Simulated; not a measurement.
# Si8Pd8Y8, BLYP: a self-consistent calculation at fixed positions

Program: an electronic-structure code (development build), plane waves with its own PAW datasets. The cell is a crystal's, with a point defect. It was generated, and needn't be a real material.

## Input

Lengths are in Å, energies in eV and positions fractional. Keys for the starting density, mixing and convergence are left out.

```yaml
crystal:
  lattice:
    - [8.59545, -0.129758, -0.051127]
    - [-4.410099, 7.372224, 0.037563]
    - [-0.044986, 0.012192, 7.434731]
  atoms:
    - { symbol: Si, position: [0.149983, 0.31699, 0.79033] }
    - { symbol: Pd, position: [0.189573, 0.843969, 0.788805] }
    - { symbol: Si, position: [0.683994, 0.372974, 0.769445] }
    - { symbol: Si, position: [0.658654, 0.843127, 0.758482] }
    - { symbol: Si, position: [0.329755, 0.175053, 0.26089] }
    - { symbol: Si, position: [0.354087, 0.665989, 0.295723] }
    - { symbol: Si, position: [0.810206, 0.189875, 0.278578] }
    - { symbol: Si, position: [0.821655, 0.649973, 0.284687] }
    - { symbol: "Y", position: [0.999253, 0.98571, 0.966491] }
    - { symbol: "Y", position: [0.01481, 0.506995, 0.001637] }
    - { symbol: "Y", position: [0.482164, 0.000813, 0.979567] }
    - { symbol: "Y", position: [0.496618, 0.461798, 0.968414] }
    - { symbol: "Y", position: [0.989651, 0.986051, 0.457103] }
    - { symbol: "Y", position: [0.021233, 0.517285, 0.491773] }
    - { symbol: "Y", position: [0.491448, 0.005521, 0.512893] }
    - { symbol: "Y", position: [0.509614, 0.502196, 0.487831] }
    - { symbol: Pd, position: [0.176937, 0.327525, 0.199208] }
    - { symbol: Pd, position: [0.185604, 0.863403, 0.233836] }
    - { symbol: Pd, position: [0.690013, 0.345351, 0.243498] }
    - { symbol: Pd, position: [0.678092, 0.83021, 0.233932] }
    - { symbol: Pd, position: [0.304813, 0.153383, 0.740055] }
    - { symbol: Pd, position: [0.30512, 0.642779, 0.746546] }
    - { symbol: Si, position: [0.828831, 0.178116, 0.752997] }
    - { symbol: Pd, position: [0.789648, 0.673387, 0.734482] }
kpoints:
  mp_grid: { grid: [3, 3, 3], shift: [0.0, 0.5, 0.5] }
magnetization:
  spin_polarized: false
scf:
  occupations: { method: fermi_dirac, width: 0.0361 }
  lower_state_search: "off"
hamiltonian:
  pseudopotentials: { kind: paw }
  xc: blyp
basis:
  ecutwfc: 420
```

## Result

- Free energy: -91920.4160 eV per cell, -3830.0173 eV per atom (its zero depends on the PAW datasets)
- Energy extrapolated to zero smearing: -91920.3909 eV per cell
- Valence electrons: 264
- k-points at the start of the run: 14
- Spin: not polarised

Electrons near each atom are the smooth valence density's integral over a sphere (radii in Å: Si 1.40, Pd 1.40, Y 1.40). The spheres may overlap, only waves up to 11 Å⁻¹ are summed, and the values aren't ionic charges.

| Atom | Electrons |
|---|---|
| Si 1 | 3.67 |
| Pd 2 | 17.75 |
| Si 3 | 3.65 |
| Si 4 | 3.60 |
| Si 5 | 3.72 |
| Si 6 | 3.45 |
| Si 7 | 3.77 |
| Si 8 | 3.71 |
| Y 9 | 8.99 |
| Y 10 | 8.94 |
| Y 11 | 8.97 |
| Y 12 | 9.02 |
| Y 13 | 8.92 |
| Y 14 | 8.93 |
| Y 15 | 8.91 |
| Y 16 | 8.99 |
| Pd 17 | 17.49 |
| Pd 18 | 17.53 |
| Pd 19 | 17.80 |
| Pd 20 | 17.47 |
| Pd 21 | 17.67 |
| Pd 22 | 17.61 |
| Si 23 | 3.46 |
| Pd 24 | 17.71 |

Long-wave Fourier components of the smooth valence density, as its integral over the cell times exp(-iG·r), in electrons:

| h k l | d, Å | Re | Im |
|---|---|---|---|
| 1 -1 0 | 7.507 | 6.13 | -25.5 |
| 0 0 1 | 7.434 | 9.21 | 2.39 |
| 1 0 0 | 7.310 | -1.11 | -26.6 |
| 0 1 0 | 7.305 | 1.36 | 21.2 |
| 1 -1 -1 | 5.314 | -16.4 | -1.11 |
| 1 -1 1 | 5.251 | 15.2 | 0.86 |
| 1 0 -1 | 5.235 | -20.8 | -5.16 |
| 0 1 1 | 5.218 | -19.6 | -3.96 |
| 0 1 -1 | 5.203 | 23.7 | -3.29 |
| 1 0 1 | 5.190 | 28.8 | -13.0 |
| 2 -1 0 | 4.296 | -1.90 | 12.7 |
| 1 -2 0 | 4.293 | 2.22 | -9.17 |
| 1 1 0 | 4.182 | -1.36 | -8.73 |
| 2 -2 0 | 3.753 | 8.41 | 16.0 |

This state isn't known to be the ground state.
